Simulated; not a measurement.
# Eu4Sb4Cu4, PBE: a self-consistent calculation at fixed positions

Program: an electronic-structure code (development build), plane waves with its own PAW datasets. The cell is a known structure type with other elements put in, at an estimated volume. It was generated, and needn't be a real material.

## Input

Lengths are in Å, energies in eV and positions fractional. Keys for the starting density, mixing and convergence are left out.

```yaml
crystal:
  lattice:
    - [7.758252, 0.0, 0.0]
    - [0.0, 4.644249, 0.0]
    - [0.0, 0.0, 8.472643]
  atoms:
    - { symbol: Eu, position: [0.0177, 0.25, 0.6959] }
    - { symbol: Eu, position: [0.4823, 0.75, 0.1959] }
    - { symbol: Eu, position: [0.5177, 0.25, 0.8041] }
    - { symbol: Eu, position: [0.9823, 0.75, 0.3041] }
    - { symbol: Sb, position: [0.2595, 0.25, 0.3905] }
    - { symbol: Sb, position: [0.2405, 0.75, 0.8905] }
    - { symbol: Sb, position: [0.7595, 0.25, 0.1095] }
    - { symbol: Sb, position: [0.7405, 0.75, 0.6095] }
    - { symbol: Cu, position: [0.1454, 0.25, 0.0647] }
    - { symbol: Cu, position: [0.3546, 0.75, 0.5647] }
    - { symbol: Cu, position: [0.6454, 0.25, 0.4353] }
    - { symbol: Cu, position: [0.8546, 0.75, 0.9353] }
kpoints:
  mp_grid: { grid: [3, 4, 2], shift: [0.5, 0.5, 0.5] }
magnetization:
  spin_polarized: false
scf:
  occupations: { method: gaussian, width: 0.1741 }
  lower_state_search: "off"
hamiltonian:
  pseudopotentials: { kind: paw }
  xc: pbe
basis:
  ecutwfc: 420
```

## Result

- Free energy: -87484.0501 eV per cell, -7290.3375 eV per atom (its zero depends on the PAW datasets)
- Energy extrapolated to zero smearing: -87483.1308 eV per cell
- Valence electrons: 204
- k-points at the start of the run: 4
- Spin: not polarised

Electrons near each atom are the smooth valence density's integral over a sphere (radii in Å: Eu 1.40, Sb 1.40, Cu 1.40). The spheres may overlap, only waves up to 11 Å⁻¹ are summed, and the values aren't ionic charges.

| Atom | Electrons |
|---|---|
| Eu 1 | 14.72 |
| Eu 2 | 14.72 |
| Eu 3 | 14.72 |
| Eu 4 | 14.72 |
| Sb 5 | 13.15 |
| Sb 6 | 13.15 |
| Sb 7 | 13.15 |
| Sb 8 | 13.15 |
| Cu 9 | 18.23 |
| Cu 10 | 18.23 |
| Cu 11 | 18.23 |
| Cu 12 | 18.23 |

Long-wave Fourier components of the smooth valence density, as its integral over the cell times exp(-iG·r), in electrons:

| h k l | d, Å | Re | Im |
|---|---|---|---|
| 1 0 1 | 5.722 | 23.0 | 0.00 |
| 1 0 -1 | 5.722 | 23.0 | 0.00 |
| 0 0 2 | 4.236 | 15.7 | 0.00 |
| 0 1 1 | 4.072 | -8.43 | 0.00 |
| 0 1 -1 | 4.072 | 8.43 | 0.00 |
| 2 0 0 | 3.879 | -13.3 | 0.00 |
| 1 0 2 | 3.718 | 1.25 | 0.00 |
| 1 0 -2 | 3.718 | -1.25 | 0.00 |
| 1 1 1 | 3.606 | -12.4 | 0.00 |
| 1 1 -1 | 3.606 | -12.4 | 0.00 |
| 1 -1 1 | 3.606 | 12.4 | 0.00 |
| 1 -1 -1 | 3.606 | 12.4 | 0.00 |
| 2 0 1 | 3.527 | -11.6 | 0.00 |
| 2 0 -1 | 3.527 | 11.6 | 0.00 |

This state isn't known to be the ground state.
